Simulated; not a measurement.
# Ag2Mg2Sb2Au2Ba2Te2, r2SCAN: a self-consistent calculation at fixed positions

Program: an electronic-structure code (development build), plane waves with its own PAW datasets. The cell is a stack of two films. It was generated, and needn't be a real material.

## Input

Lengths are in Å, energies in eV and positions fractional. Keys for the starting density, mixing and convergence are left out.

```yaml
crystal:
  lattice:
    - [4.76148, 0.00548, 0.042102]
    - [2.385484, 4.070999, -0.023738]
    - [0.159819, -0.196318, 17.833859]
  atoms:
    - { symbol: Ag, position: [0.738419, 0.033641, 0.104166] }
    - { symbol: Ag, position: [0.032268, 0.448834, 0.341373] }
    - { symbol: Mg, position: [0.045166, 0.455736, 0.183252] }
    - { symbol: Mg, position: [0.349384, 0.7882, 0.393466] }
    - { symbol: Sb, position: [0.363967, 0.773558, 0.053179] }
    - { symbol: Sb, position: [0.676828, 0.109188, 0.274479] }
    - { symbol: Au, position: [0.856937, 0.632806, 0.516462] }
    - { symbol: Au, position: [0.173811, 0.920727, 0.780045] }
    - { symbol: Ba, position: [0.491704, 0.285889, 0.912587] }
    - { symbol: Ba, position: [0.520232, 0.225752, 0.64552] }
    - { symbol: Te, position: [0.797423, 0.592172, 0.779016] }
    - { symbol: Te, position: [0.111092, 0.003918, 0.512131] }
kpoints:
  mp_grid: { grid: [5, 5, 1], shift: [0.0, 0.0, 0.0] }
magnetization:
  spin_polarized: false
scf:
  occupations: { method: fermi_dirac, width: 0.0763 }
  lower_state_search: "off"
hamiltonian:
  pseudopotentials: { kind: paw }
  xc: r2scan
basis:
  ecutwfc: 500
```

## Result

- Free energy: -84309.6923 eV per cell, -7025.8077 eV per atom (its zero depends on the PAW datasets)
- Energy extrapolated to zero smearing: -84309.6472 eV per cell
- Valence electrons: 178
- k-points at the start of the run: 13
- Spin: not polarised

Electrons near each atom are the smooth valence density's integral over a sphere (radii in Å: Ag 1.40, Mg 1.40, Sb 1.40, Au 1.40, Ba 1.40, Te 1.40). The spheres may overlap, only waves up to 11 Å⁻¹ are summed, and the values aren't ionic charges.

| Atom | Electrons |
|---|---|
| Ag 1 | 18.09 |
| Ag 2 | 18.08 |
| Mg 3 | 8.69 |
| Mg 4 | 9.04 |
| Sb 5 | 13.14 |
| Sb 6 | 13.07 |
| Au 7 | 17.97 |
| Au 8 | 17.96 |
| Ba 9 | 7.36 |
| Ba 10 | 7.37 |
| Te 11 | 14.24 |
| Te 12 | 14.37 |

Long-wave Fourier components of the smooth valence density, as its integral over the cell times exp(-iG·r), in electrons:

| h k l | d, Å | Re | Im |
|---|---|---|---|
| 0 0 1 | 17.828 | -12.9 | -12.1 |
| 0 0 2 | 8.914 | -5.76 | 2.02 |
| 0 0 3 | 5.943 | -20.8 | -30.5 |
| 0 0 4 | 4.457 | 17.3 | -46.5 |
| 1 1 0 | 4.114 | -7.89 | -4.32 |
| 1 0 0 | 4.104 | 22.0 | 7.43 |
| 0 1 0 | 4.067 | 9.40 | 15.1 |
| 1 0 1 | 4.023 | -17.3 | -0.42 |
| 1 1 1 | 4.012 | 36.7 | 27.8 |
| 1 1 -1 | 4.005 | -4.80 | 1.85 |
| 0 1 -1 | 3.985 | 25.9 | -7.20 |
| 1 0 -1 | 3.977 | -33.4 | 7.31 |
| 0 1 1 | 3.947 | -1.60 | -1.87 |
| 1 0 2 | 3.766 | 9.93 | 2.17 |

This state isn't known to be the ground state.
